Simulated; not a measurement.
# CdPtC6N6, PBE: a self-consistent calculation at fixed positions

Program: an electronic-structure code (development build), plane waves with its own PAW datasets. The cell matches entry 4100922 of the Crystallography Open Database, at 1.000 times its volume per atom.

## Input

Lengths are in Å, energies in eV and positions fractional. Keys for the starting density, mixing and convergence are left out.

```yaml
crystal:
  lattice:
    - [0.0, 5.4737, 5.4737]
    - [5.4737, 0.0, 5.4737]
    - [5.4737, 5.4737, 0.0]
  atoms:
    - { symbol: Cd, position: [0.5, 0.5, 0.5] }
    - { symbol: Pt, position: [0.0, 0.0, 0.0] }
    - { symbol: C, position: [0.1861, 0.1861, 0.8139] }
    - { symbol: C, position: [0.8139, 0.8139, 0.1861] }
    - { symbol: C, position: [0.8139, 0.1861, 0.1861] }
    - { symbol: C, position: [0.1861, 0.8139, 0.8139] }
    - { symbol: C, position: [0.1861, 0.8139, 0.1861] }
    - { symbol: C, position: [0.8139, 0.1861, 0.8139] }
    - { symbol: "N", position: [0.2857, 0.2857, 0.7143] }
    - { symbol: "N", position: [0.7143, 0.7143, 0.2857] }
    - { symbol: "N", position: [0.7143, 0.2857, 0.2857] }
    - { symbol: "N", position: [0.2857, 0.7143, 0.7143] }
    - { symbol: "N", position: [0.2857, 0.7143, 0.2857] }
    - { symbol: "N", position: [0.7143, 0.2857, 0.7143] }
kpoints:
  mp_grid: { grid: [3, 3, 3], shift: [0.0, 0.0, 0.0] }
magnetization:
  spin_polarized: false
scf:
  occupations: { method: fermi_dirac }
  lower_state_search: "off"
hamiltonian:
  pseudopotentials: { kind: paw }
  xc: pbe
basis:
  ecutwfc: 420
```

## Result

- Free energy: -24580.4940 eV per cell, -1755.7496 eV per atom (its zero depends on the PAW datasets)
- Energy extrapolated to zero smearing: -24580.4940 eV per cell
- Valence electrons: 92
- k-points at the start of the run: 4
- Spin: not polarised

Electrons near each atom are the smooth valence density's integral over a sphere (radii in Å: Cd 1.40, Pt 1.40, C 1.06, N 1.02). The spheres may overlap, only waves up to 11 Å⁻¹ are summed, and the values aren't ionic charges.

| Atom | Electrons |
|---|---|
| Cd 1 | 18.60 |
| Pt 2 | 17.67 |
| C 3 | 4.95 |
| C 4 | 4.95 |
| C 5 | 4.95 |
| C 6 | 4.95 |
| C 7 | 4.95 |
| C 8 | 4.95 |
| N 9 | 5.49 |
| N 10 | 5.49 |
| N 11 | 5.49 |
| N 12 | 5.49 |
| N 13 | 5.49 |
| N 14 | 5.49 |

Long-wave Fourier components of the smooth valence density, as its integral over the cell times exp(-iG·r), in electrons:

| h k l | d, Å | Re | Im |
|---|---|---|---|
| 0 0 1 | 6.321 | -0.24 | 0.00 |
| 0 1 0 | 6.321 | -0.24 | 0.00 |
| 1 0 0 | 6.321 | -0.24 | 0.00 |
| 1 1 1 | 6.321 | -0.24 | 0.00 |
| 0 1 1 | 5.474 | 50.9 | 0.00 |
| 1 0 1 | 5.474 | 50.9 | 0.00 |
| 1 1 0 | 5.474 | 50.9 | 0.00 |
| 0 1 -1 | 3.870 | 19.8 | 0.00 |
| 1 0 -1 | 3.870 | 19.8 | 0.00 |
| 1 1 2 | 3.870 | 19.8 | 0.00 |
| 1 2 1 | 3.870 | 19.8 | 0.00 |
| 1 -1 0 | 3.870 | 19.8 | 0.00 |
| 2 1 1 | 3.870 | 19.8 | 0.00 |
| 0 1 2 | 3.301 | -2.05 | 0.00 |

This state isn't known to be the ground state.
